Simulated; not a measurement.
# CoAl, r2SCAN: a self-consistent calculation at fixed positions

Program: an electronic-structure code (development build), plane waves with its own PAW datasets. The cell is a known structure type with other elements put in, at an estimated volume. It was generated, and needn't be a real material.

## Input

Lengths are in Å, energies in eV and positions fractional. Keys for the starting density, mixing and convergence are left out.

```yaml
crystal:
  lattice:
    - [2.878982, 0.0, 0.0]
    - [0.0, 2.878982, 0.0]
    - [0.0, 0.0, 2.878982]
  atoms:
    - { symbol: Co, position: [0.5, 0.5, 0.5] }
    - { symbol: Al, position: [0.0, 0.0, 0.0] }
kpoints:
  mp_grid: { grid: [6, 6, 6], shift: [0.5, 0.5, 0.5] }
magnetization:
  spin_polarized: false
scf:
  occupations: { method: fermi_dirac }
  lower_state_search: "off"
hamiltonian:
  pseudopotentials: { kind: paw }
  xc: r2scan
basis:
  ecutwfc: 500
```

## Result

- Free energy: -5672.9953 eV per cell, -2836.4976 eV per atom (its zero depends on the PAW datasets)
- Energy extrapolated to zero smearing: -5672.9841 eV per cell
- Valence electrons: 20
- k-points at the start of the run: 10
- Spin: not polarised

Electrons near each atom are the smooth valence density's integral over a sphere (radii in Å: Co 1.39, Al 1.40). The spheres may overlap, only waves up to 11 Å⁻¹ are summed, and the values aren't ionic charges.

| Atom | Electrons |
|---|---|
| Co 1 | 16.95 |
| Al 2 | 2.53 |

Long-wave Fourier components of the smooth valence density, as its integral over the cell times exp(-iG·r), in electrons:

| h k l | d, Å | Re | Im |
|---|---|---|---|
| 0 0 1 | 2.879 | -12.0 | 0.00 |
| 0 1 0 | 2.879 | -12.0 | 0.00 |
| 1 0 0 | 2.879 | -12.0 | 0.00 |
| 0 1 1 | 2.036 | 9.55 | 0.00 |
| 0 1 -1 | 2.036 | 9.55 | 0.00 |
| 1 0 1 | 2.036 | 9.55 | 0.00 |
| 1 0 -1 | 2.036 | 9.55 | 0.00 |
| 1 1 0 | 2.036 | 9.55 | 0.00 |
| 1 -1 0 | 2.036 | 9.55 | 0.00 |
| 1 1 1 | 1.662 | -8.16 | 0.00 |
| 1 1 -1 | 1.662 | -8.16 | 0.00 |
| 1 -1 1 | 1.662 | -8.16 | 0.00 |
| 1 -1 -1 | 1.662 | -8.16 | 0.00 |
| 0 0 2 | 1.440 | 6.60 | 0.00 |

This state isn't known to be the ground state.
